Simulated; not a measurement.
# Cs2Gd2Mn2Se5, PBE: a self-consistent calculation at fixed positions

Program: an electronic-structure code (development build), plane waves with its own PAW datasets. The cell is a crystal's, with a point defect. It was generated, and needn't be a real material.

## Input

Lengths are in Å, energies in eV and positions fractional. Keys for the starting density, mixing and convergence are left out.

```yaml
crystal:
  lattice:
    - [4.195862, 0.013495, 0.025215]
    - [2.072822, -7.858302, 0.101492]
    - [-0.066308, 0.125626, -10.925577]
  atoms:
    - { symbol: Cs, position: [0.734656, 0.52611, 0.748653] }
    - { symbol: Cs, position: [0.272303, 0.473299, 0.251246] }
    - { symbol: Gd, position: [0.998518, 0.003678, 0.997623] }
    - { symbol: Gd, position: [0.019629, 0.008706, 0.507675] }
    - { symbol: Mn, position: [0.441079, 0.082138, 0.752732] }
    - { symbol: Mn, position: [0.532988, 0.926803, 0.246636] }
    - { symbol: Se, position: [0.417143, 0.234807, 0.936657] }
    - { symbol: Se, position: [0.630368, 0.755909, 0.050953] }
    - { symbol: Se, position: [0.377308, 0.237037, 0.561229] }
    - { symbol: Se, position: [0.069657, 0.899278, 0.746263] }
    - { symbol: Se, position: [0.935821, 0.10258, 0.249132] }
kpoints:
  mp_grid: { grid: [5, 3, 2], shift: [0.5, 0.5, 0.5] }
magnetization:
  spin_polarized: false
scf:
  occupations: { method: fermi_dirac }
  lower_state_search: "off"
hamiltonian:
  pseudopotentials: { kind: paw }
  xc: pbe
basis:
  ecutwfc: 420
```

## Result

- Free energy: -65144.0277 eV per cell, -5922.1843 eV per atom (its zero depends on the PAW datasets)
- Energy extrapolated to zero smearing: -65143.0341 eV per cell
- Valence electrons: 164
- k-points at the start of the run: 15
- Spin: not polarised

Electrons near each atom are the smooth valence density's integral over a sphere (radii in Å: Cs 1.40, Gd 1.40, Mn 1.40, Se 1.40). The spheres may overlap, only waves up to 11 Å⁻¹ are summed, and the values aren't ionic charges.

| Atom | Electrons |
|---|---|
| Cs 1 | 6.71 |
| Cs 2 | 6.69 |
| Gd 3 | 15.86 |
| Gd 4 | 15.88 |
| Mn 5 | 14.48 |
| Mn 6 | 14.21 |
| Se 7 | 15.13 |
| Se 8 | 15.03 |
| Se 9 | 15.11 |
| Se 10 | 15.14 |
| Se 11 | 15.10 |

Long-wave Fourier components of the smooth valence density, as its integral over the cell times exp(-iG·r), in electrons:

| h k l | d, Å | Re | Im |
|---|---|---|---|
| 0 0 1 | 10.923 | 14.9 | 8.04 |
| 0 1 0 | 7.863 | 70.2 | -17.1 |
| 0 1 -1 | 6.452 | -7.93 | 12.8 |
| 0 1 1 | 6.314 | 9.98 | 15.8 |
| 0 0 2 | 5.461 | -6.05 | -10.1 |
| 0 1 -2 | 4.535 | -12.6 | -6.81 |
| 0 1 2 | 4.438 | 5.01 | -10.2 |
| 1 0 0 | 4.061 | -4.14 | -9.66 |
| 1 1 0 | 4.047 | -0.23 | 6.15 |
| 0 2 0 | 3.932 | 17.1 | -6.31 |
| 1 1 -1 | 3.817 | 3.38 | -1.16 |
| 1 0 -1 | 3.813 | -27.0 | 16.3 |
| 1 0 1 | 3.799 | 6.44 | 9.26 |
| 1 1 1 | 3.773 | -18.0 | -6.81 |

This state isn't known to be the ground state.
